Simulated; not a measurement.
# Se4InP, a composed functional: a self-consistent calculation at fixed positions

Program: an electronic-structure code (development build), plane waves with its own PAW datasets. The cell is a known structure type with other elements put in, then strained and with its atoms displaced. It was generated, and needn't be a real material.

## Input

Lengths are in Å, energies in eV and positions fractional. Keys for the starting density, mixing and convergence are left out.

```yaml
crystal:
  lattice:
    - [-0.060614, 5.779586, -0.137694]
    - [6.089052, -0.060614, 0.000758]
    - [3.013608, 2.970391, -4.784687]
  atoms:
    - { symbol: Se, position: [0.337464, 0.413355, 0.783671] }
    - { symbol: Se, position: [0.55282, 0.129085, 0.272051] }
    - { symbol: Se, position: [0.926416, 0.849809, 0.7043] }
    - { symbol: Se, position: [0.178169, 0.59895, 0.27296] }
    - { symbol: In, position: [0.942798, 0.008389, 0.996474] }
    - { symbol: P, position: [0.243345, 0.792211, 0.477156] }
kpoints:
  mp_grid: { grid: [4, 4, 4], shift: [0.5, 0.5, 0.5] }
magnetization:
  spin_polarized: false
scf:
  occupations: { method: fermi_dirac, width: 0.0928 }
  lower_state_search: "off"
hamiltonian:
  pseudopotentials: { kind: paw }
  xc: { exchange: b88, correlation: vwn5 }
basis:
  ecutwfc: 420
```

## Result

- Free energy: -28522.6256 eV per cell, -4753.7709 eV per atom (its zero depends on the PAW datasets)
- Energy extrapolated to zero smearing: -28522.6253 eV per cell
- Valence electrons: 82
- k-points at the start of the run: 32
- Spin: not polarised

Electrons near each atom are the smooth valence density's integral over a sphere (radii in Å: Se 1.40, In 1.40, P 1.39). The spheres may overlap, only waves up to 11 Å⁻¹ are summed, and the values aren't ionic charges.

| Atom | Electrons |
|---|---|
| Se 1 | 14.96 |
| Se 2 | 15.32 |
| Se 3 | 15.59 |
| Se 4 | 14.96 |
| In 5 | 11.51 |
| P 6 | 5.74 |

Long-wave Fourier components of the smooth valence density, as its integral over the cell times exp(-iG·r), in electrons:

| h k l | d, Å | Re | Im |
|---|---|---|---|
| 0 1 1 | 5.115 | -0.18 | -10.2 |
| 0 1 0 | 5.113 | 5.68 | 4.76 |
| 1 0 1 | 5.030 | 2.64 | 15.6 |
| 1 0 0 | 4.823 | 7.70 | -13.0 |
| 0 0 1 | 4.712 | 2.04 | -0.70 |
| 1 -1 0 | 4.233 | 6.11 | 3.09 |
| 1 1 1 | 4.147 | 5.31 | 4.09 |
| 1 -1 1 | 3.204 | 11.2 | 46.2 |
| 1 1 2 | 3.168 | 5.92 | -39.2 |
| 1 -1 -1 | 3.096 | 10.8 | -32.8 |
| 1 1 0 | 3.062 | 8.23 | 44.8 |
| 0 2 1 | 3.044 | -30.1 | -0.53 |
| 2 0 1 | 2.887 | -28.2 | 6.58 |
| 1 0 2 | 2.816 | 17.2 | 2.70 |

This state isn't known to be the ground state.
